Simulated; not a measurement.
# Zn2Ag2Br2O2, r2SCAN with spin-orbit coupling: a self-consistent calculation at fixed positions

Program: an electronic-structure code (development build), plane waves with its own PAW datasets. The cell is a known structure type with other elements put in, at an estimated volume. It was generated, and needn't be a real material.

## Input

Lengths are in Å, energies in eV and positions fractional. Keys for the starting density, mixing and convergence are left out.

```yaml
crystal:
  lattice:
    - [3.702421, 0.0, 0.0]
    - [0.0, 3.702421, 0.0]
    - [0.0, 0.0, 10.295354]
  atoms:
    - { symbol: Zn, position: [0.25, 0.25, 0.8912] }
    - { symbol: Zn, position: [0.75, 0.75, 0.1088] }
    - { symbol: Ag, position: [0.25, 0.25, 0.3447] }
    - { symbol: Ag, position: [0.75, 0.75, 0.6553] }
    - { symbol: Br, position: [0.25, 0.25, 0.596] }
    - { symbol: Br, position: [0.75, 0.75, 0.404] }
    - { symbol: O, position: [0.75, 0.25, 0.0] }
    - { symbol: O, position: [0.25, 0.75, 0.0] }
kpoints:
  mp_grid: { grid: [5, 5, 2], shift: [0.0, 0.0, 0.0] }
magnetization:
  noncollinear: true
  spin_orbit: true
scf:
  occupations: { method: fermi_dirac }
hamiltonian:
  pseudopotentials: { kind: paw_fr }
  xc: r2scan
basis:
  ecutwfc: 500
```

## Result

- Free energy: -28552.1148 eV per cell, -3569.0144 eV per atom (its zero depends on the PAW datasets)
- Energy extrapolated to zero smearing: -28552.0728 eV per cell
- Valence electrons: 88
- k-points at the start of the run: 12
- Spin: spinor wavefunctions, with every site's spin moment under 0.01 μB

Electrons near each atom are the smooth valence density's integral over a sphere (radii in Å: Zn 1.40, Ag 1.40, Br 1.40, O 0.95). The spheres may overlap, only waves up to 11 Å⁻¹ are summed, and the values aren't ionic charges.

| Atom | Electrons |
|---|---|
| Zn 1 | 11.04 |
| Zn 2 | 11.04 |
| Ag 3 | 18.06 |
| Ag 4 | 18.06 |
| Br 5 | 6.30 |
| Br 6 | 6.30 |
| O 7 | 5.55 |
| O 8 | 5.55 |

Long-wave Fourier components of the smooth valence density, as its integral over the cell times exp(-iG·r), in electrons:

| h k l | d, Å | Re | Im |
|---|---|---|---|
| 0 0 1 | 10.295 | -1.37 | 0.00 |
| 0 0 2 | 5.148 | 7.02 | 0.00 |
| 0 1 1 | 3.484 | -7.54 | 0.00 |
| 0 1 -1 | 3.484 | 7.54 | 0.00 |
| 1 0 1 | 3.484 | -7.54 | 0.00 |
| 1 0 -1 | 3.484 | 7.54 | 0.00 |
| 0 0 3 | 3.432 | 30.2 | 0.00 |
| 0 1 2 | 3.006 | 34.6 | 0.00 |
| 0 1 -2 | 3.006 | -34.6 | 0.00 |
| 1 0 2 | 3.006 | 34.6 | 0.00 |
| 1 0 -2 | 3.006 | -34.6 | 0.00 |
| 1 1 0 | 2.618 | -34.5 | 0.00 |
| 1 -1 0 | 2.618 | 34.5 | 0.00 |
| 0 0 4 | 2.574 | -25.7 | 0.00 |

A later search on this cell and these settings reached a state 1.2 meV per atom lower, so the state above isn't the ground state.
